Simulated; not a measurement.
# MnPbF6, r2SCAN: a self-consistent calculation at fixed positions

Program: an electronic-structure code (development build), plane waves with its own PAW datasets. The cell is a known structure type with other elements put in, then strained and with its atoms displaced. It was generated, and needn't be a real material.

## Input

Lengths are in Å, energies in eV and positions fractional. Keys for the starting density, mixing and convergence are left out.

```yaml
crystal:
  lattice:
    - [2.597053, 4.434718, -0.054521]
    - [-2.45946, 4.355279, -0.052849]
    - [-2.506807, 1.370332, 4.457155]
  atoms:
    - { symbol: Mn, position: [0.991714, 0.999677, 0.000131] }
    - { symbol: Pb, position: [0.495317, 0.969843, 0.525877] }
    - { symbol: F, position: [0.228032, 0.867845, 0.760055] }
    - { symbol: F, position: [0.890345, 0.477584, 0.780935] }
    - { symbol: F, position: [0.647965, 0.129892, 0.761057] }
    - { symbol: F, position: [0.797801, 0.097581, 0.253149] }
    - { symbol: F, position: [0.110447, 0.524047, 0.241602] }
    - { symbol: F, position: [0.383497, 0.880855, 0.245656] }
kpoints:
  mp_grid: { grid: [4, 5, 4], shift: [0.0, 0.5, 0.5] }
magnetization:
  spin_polarized: false
scf:
  occupations: { method: cold, width: 0.0459 }
  lower_state_search: "off"
hamiltonian:
  pseudopotentials: { kind: paw }
  xc: r2scan
basis:
  ecutwfc: 500
```

## Result

- Free energy: -20681.0588 eV per cell, -2585.1323 eV per atom (its zero depends on the PAW datasets)
- Energy extrapolated to zero smearing: -20681.0575 eV per cell
- Valence electrons: 71
- k-points at the start of the run: 40
- Spin: not polarised

Electrons near each atom are the smooth valence density's integral over a sphere (radii in Å: Mn 1.40, Pb 1.40, F 0.96). The spheres may overlap, only waves up to 11 Å⁻¹ are summed, and the values aren't ionic charges.

| Atom | Electrons |
|---|---|
| Mn 1 | 16.11 |
| Pb 2 | 12.62 |
| F 3 | 6.82 |
| F 4 | 6.83 |
| F 5 | 6.83 |
| F 6 | 6.78 |
| F 7 | 6.79 |
| F 8 | 6.84 |

Long-wave Fourier components of the smooth valence density, as its integral over the cell times exp(-iG·r), in electrons:

| h k l | d, Å | Re | Im |
|---|---|---|---|
| 0 0 1 | 4.473 | 4.87 | 1.40 |
| 1 1 0 | 4.205 | 4.83 | -1.11 |
| 1 0 0 | 4.201 | 6.32 | 0.95 |
| 0 1 1 | 4.101 | 3.84 | -1.29 |
| 1 0 -1 | 3.725 | 25.5 | 2.70 |
| 0 1 0 | 3.654 | 25.4 | 2.39 |
| 1 1 1 | 3.634 | 23.2 | 2.18 |
| 1 1 -1 | 2.698 | 11.7 | 0.92 |
| 1 0 1 | 2.661 | 12.7 | -0.26 |
| 0 1 2 | 2.635 | 11.5 | -2.09 |
| 2 1 0 | 2.569 | 3.58 | 4.52 |
| 1 -1 -1 | 2.527 | 0.66 | 1.35 |
| 1 2 1 | 2.500 | 0.84 | 3.72 |
| 1 0 -2 | 2.310 | 2.45 | -2.59 |

This state isn't known to be the ground state.
